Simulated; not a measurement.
# Cu8Au4, r2SCAN: a self-consistent calculation at fixed positions

Program: an electronic-structure code (development build), plane waves with its own PAW datasets. The cell is a known structure type with other elements put in, at an estimated volume. It was generated, and needn't be a real material.

## Input

Lengths are in Å, energies in eV and positions fractional. Keys for the starting density, mixing and convergence are left out.

```yaml
crystal:
  lattice:
    - [5.81764485, 0.0, 0.0]
    - [0.0, 4.30090855, 0.0]
    - [0.0, 0.0, 7.85581973]
  atoms:
    - { symbol: Cu, position: [0.811, 0.25, 0.071] }
    - { symbol: Cu, position: [0.689, 0.75, 0.571] }
    - { symbol: Cu, position: [0.311, 0.25, 0.429] }
    - { symbol: Cu, position: [0.189, 0.75, 0.929] }
    - { symbol: Au, position: [0.284, 0.25, 0.101] }
    - { symbol: Au, position: [0.216, 0.75, 0.601] }
    - { symbol: Au, position: [0.784, 0.25, 0.399] }
    - { symbol: Au, position: [0.716, 0.75, 0.899] }
    - { symbol: Cu, position: [0.468, 0.25, 0.775] }
    - { symbol: Cu, position: [0.032, 0.75, 0.275] }
    - { symbol: Cu, position: [0.968, 0.25, 0.725] }
    - { symbol: Cu, position: [0.532, 0.75, 0.225] }
kpoints:
  mp_grid: { grid: [3, 4, 3], shift: [0.0, 0.5, 0.0] }
magnetization:
  spin_polarized: false
scf:
  occupations: { method: fermi_dirac, width: 0.0104 }
  lower_state_search: "off"
hamiltonian:
  pseudopotentials: { kind: paw }
  xc: r2scan
basis:
  ecutwfc: 500
```

## Result

- Free energy: -105701.3854 eV per cell, -8808.4488 eV per atom (its zero depends on the PAW datasets)
- Energy extrapolated to zero smearing: -105701.3851 eV per cell
- Valence electrons: 228
- k-points at the start of the run: 8
- Spin: not polarised

Electrons near each atom are the smooth valence density's integral over a sphere (radii in Å: Cu 1.40, Au 1.40). The spheres may overlap, only waves up to 11 Å⁻¹ are summed, and the values aren't ionic charges.

| Atom | Electrons |
|---|---|
| Cu 1 | 18.37 |
| Cu 2 | 18.37 |
| Cu 3 | 18.37 |
| Cu 4 | 18.37 |
| Au 5 | 17.88 |
| Au 6 | 17.88 |
| Au 7 | 17.88 |
| Au 8 | 17.88 |
| Cu 9 | 18.20 |
| Cu 10 | 18.20 |
| Cu 11 | 18.20 |
| Cu 12 | 18.20 |

Long-wave Fourier components of the smooth valence density, as its integral over the cell times exp(-iG·r), in electrons:

| h k l | d, Å | Re | Im |
|---|---|---|---|
| 1 0 1 | 4.675 | 1.89 | 0.00 |
| 1 0 -1 | 4.675 | 1.89 | 0.00 |
| 0 0 2 | 3.928 | -3.96 | 0.00 |
| 0 1 1 | 3.772 | 2.49 | 0.00 |
| 0 1 -1 | 3.772 | -2.49 | 0.00 |
| 1 0 2 | 3.255 | 0.46 | 0.00 |
| 1 0 -2 | 3.255 | -0.46 | 0.00 |
| 1 1 1 | 3.165 | 9.44 | 0.00 |
| 1 1 -1 | 3.165 | 9.44 | 0.00 |
| 1 -1 1 | 3.165 | -9.44 | 0.00 |
| 1 -1 -1 | 3.165 | -9.44 | 0.00 |
| 2 0 0 | 2.909 | -30.1 | 0.00 |
| 2 0 1 | 2.728 | 5.63 | 0.00 |
| 2 0 -1 | 2.728 | -5.63 | 0.00 |

This state isn't known to be the ground state.
